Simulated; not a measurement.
# F, r2SCAN: a self-consistent calculation at fixed positions

Program: an electronic-structure code (development build), plane waves with its own PAW datasets. The system is an isolated atom, molecule or cluster in a periodic box.

## Input

Lengths are in Å, energies in eV and positions fractional. Keys for the starting density, mixing and convergence are left out.

```yaml
crystal:
  lattice:
    - [11.045053, 0.0, 0.0]
    - [0.0, 8.2745, 0.0]
    - [0.0, 0.0, 10.66721]
  atoms:
    - { symbol: F, position: [0.456152, 0.803315, 0.547408] }
kpoints:
  mp_grid: { grid: [1, 1, 1], shift: [0.0, 0.0, 0.0] }
magnetization:
  spin_polarized: false
scf:
  occupations: { method: fermi_dirac }
  lower_state_search: "off"
hamiltonian:
  pseudopotentials: { kind: paw }
  xc: r2scan
basis:
  ecutwfc: 500
```

## Result

- Free energy: -804.8860 eV per cell, -804.8860 eV per atom (its zero depends on the PAW datasets)
- Energy extrapolated to zero smearing: -804.7508 eV per cell
- Valence electrons: 7
- k-points at the start of the run: 1
- Spin: not polarised

Electrons near each atom are the smooth valence density's integral over a sphere (radii in Å: F 0.96). The spheres may overlap, only waves up to 11 Å⁻¹ are summed, and the values aren't ionic charges.

| Atom | Electrons |
|---|---|
| F 1 | 6.26 |

Long-wave Fourier components of the smooth valence density, as its integral over the cell times exp(-iG·r), in electrons:

| h k l | d, Å | Re | Im |
|---|---|---|---|
| 1 0 0 | 11.045 | -6.59 | -1.86 |
| 0 0 1 | 10.667 | -6.53 | 2.01 |
| 0 1 0 | 8.274 | 2.21 | 6.35 |
| 1 0 1 | 7.673 | 6.68 | -0.15 |
| 1 0 -1 | 7.673 | 5.61 | 3.62 |
| 1 1 0 | 6.622 | -0.39 | -6.57 |
| 1 -1 0 | 6.622 | -3.77 | 5.39 |
| 0 1 1 | 6.538 | -3.88 | -5.30 |
| 0 1 -1 | 6.538 | -0.24 | -6.56 |
| 1 1 1 | 5.626 | 2.25 | 6.02 |
| 1 1 -1 | 5.626 | -1.52 | 6.25 |
| 1 -1 1 | 5.626 | 1.98 | -6.12 |
| 1 -1 -1 | 5.626 | 5.07 | -3.95 |
| 2 0 0 | 5.522 | 5.46 | 3.35 |

This state isn't known to be the ground state.
